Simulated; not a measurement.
# Mn3RhN, PBE: a self-consistent calculation at fixed positions

Program: an electronic-structure code (development build), plane waves with its own PAW datasets. The cell is a known structure type with other elements put in, then strained and with its atoms displaced. It was generated, and needn't be a real material.

## Input

Lengths are in Å, energies in eV and positions fractional. Keys for the starting density, mixing and convergence are left out.

```yaml
crystal:
  lattice:
    - [3.904924, 0.015427, 0.027436]
    - [0.015427, 3.86641, 0.023396]
    - [0.027436, 0.023396, 3.874027]
  atoms:
    - { symbol: Mn, position: [0.988393, 0.504164, 0.486488] }
    - { symbol: Mn, position: [0.48992, 0.997916, 0.475622] }
    - { symbol: Mn, position: [0.460675, 0.450819, 0.008119] }
    - { symbol: Rh, position: [0.959793, 0.984051, 0.062871] }
    - { symbol: "N", position: [0.496533, 0.473347, 0.527365] }
kpoints:
  mp_grid: { grid: [5, 5, 5], shift: [0.5, 0.5, 0.0] }
magnetization:
  spin_polarized: false
scf:
  occupations: { method: fermi_dirac }
  lower_state_search: "off"
hamiltonian:
  pseudopotentials: { kind: paw }
  xc: pbe
basis:
  ecutwfc: 420
```

## Result

- Free energy: -18483.4185 eV per cell, -3696.6837 eV per atom (its zero depends on the PAW datasets)
- Energy extrapolated to zero smearing: -18483.2817 eV per cell
- Valence electrons: 67
- k-points at the start of the run: 63
- Spin: not polarised

Electrons near each atom are the smooth valence density's integral over a sphere (radii in Å: Mn 1.40, Rh 1.40, N 1.02). The spheres may overlap, only waves up to 11 Å⁻¹ are summed, and the values aren't ionic charges.

| Atom | Electrons |
|---|---|
| Mn 1 | 15.05 |
| Mn 2 | 15.18 |
| Mn 3 | 15.09 |
| Rh 4 | 16.31 |
| N 5 | 5.19 |

Long-wave Fourier components of the smooth valence density, as its integral over the cell times exp(-iG·r), in electrons:

| h k l | d, Å | Re | Im |
|---|---|---|---|
| 1 0 0 | 3.905 | -3.02 | 0.31 |
| 0 0 1 | 3.873 | -3.72 | -7.70 |
| 0 1 0 | 3.866 | -2.41 | -2.53 |
| 1 0 1 | 2.769 | 3.07 | -3.27 |
| 1 1 0 | 2.758 | 0.99 | 8.03 |
| 0 1 1 | 2.753 | 3.11 | -6.47 |
| 1 -1 0 | 2.737 | 2.96 | -1.05 |
| 1 0 -1 | 2.731 | 1.41 | 2.89 |
| 0 1 -1 | 2.720 | 2.36 | 2.54 |
| 1 1 1 | 2.267 | 29.3 | 6.71 |
| 1 -1 1 | 2.236 | 29.7 | 1.20 |
| 1 -1 -1 | 2.234 | 29.0 | 3.15 |
| 1 1 -1 | 2.227 | 26.6 | 8.12 |
| 2 0 0 | 1.952 | 28.4 | 8.59 |

This state isn't known to be the ground state.
